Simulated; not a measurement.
# Ba2ZnN2, r2SCAN: a self-consistent calculation at fixed positions

Program: an electronic-structure code (development build), plane waves with its own PAW datasets. The cell is strained, with displaced atoms. It was generated, and needn't be a real material.

## Input

Lengths are in Å, energies in eV and positions fractional. Keys for the starting density, mixing and convergence are left out.

```yaml
crystal:
  lattice:
    - [-0.009046, 4.324541, -0.107292]
    - [4.22851, -0.009046, -0.090446]
    - [2.251926, 2.326425, -6.700452]
  atoms:
    - { symbol: Ba, position: [0.350263, 0.366101, 0.295837] }
    - { symbol: Ba, position: [0.645895, 0.658193, 0.700234] }
    - { symbol: Zn, position: [0.986463, 0.007765, 0.997388] }
    - { symbol: "N", position: [0.145227, 0.130967, 0.704252] }
    - { symbol: "N", position: [0.851222, 0.845944, 0.292544] }
kpoints:
  mp_grid: { grid: [5, 5, 3], shift: [0.5, 0.5, 0.0] }
magnetization:
  spin_polarized: false
scf:
  occupations: { method: fermi_dirac, width: 0.0185 }
  lower_state_search: "off"
hamiltonian:
  pseudopotentials: { kind: paw }
  xc: r2scan
basis:
  ecutwfc: 500
```

## Result

- Free energy: -16026.8506 eV per cell, -3205.3701 eV per atom (its zero depends on the PAW datasets)
- Energy extrapolated to zero smearing: -16026.8506 eV per cell
- Valence electrons: 42
- k-points at the start of the run: 38
- Spin: not polarised

Electrons near each atom are the smooth valence density's integral over a sphere (radii in Å: Ba 1.40, Zn 1.40, N 1.02). The spheres may overlap, only waves up to 11 Å⁻¹ are summed, and the values aren't ionic charges.

| Atom | Electrons |
|---|---|
| Ba 1 | 7.37 |
| Ba 2 | 7.38 |
| Zn 3 | 11.61 |
| N 4 | 4.65 |
| N 5 | 4.64 |

Long-wave Fourier components of the smooth valence density, as the integral over the cell of the density times exp(-iG·r), in electrons:

| h k l | d, Å | Re | Im |
|---|---|---|---|
| 0 0 1 | 6.591 | 3.67 | 0.09 |
| 1 0 1 | 4.168 | 8.59 | 0.95 |
| 0 1 1 | 4.075 | 8.53 | 0.49 |
| 1 0 0 | 4.045 | 8.51 | 0.80 |
| 0 1 0 | 3.974 | 8.64 | 0.40 |
| 0 0 2 | 3.295 | -4.63 | -0.01 |
| 1 0 2 | 3.161 | 8.83 | 1.07 |
| 0 1 2 | 3.113 | 8.72 | -1.12 |
| 1 -1 0 | 3.030 | 22.3 | 1.31 |
| 1 1 1 | 3.012 | 22.3 | 0.75 |
| 1 0 -1 | 3.006 | 8.35 | 0.57 |
| 0 1 -1 | 2.982 | 8.32 | -1.50 |
| 1 1 2 | 2.810 | 4.15 | 0.43 |
| 1 -1 1 | 2.757 | 4.66 | 1.11 |

This state isn't known to be the ground state.
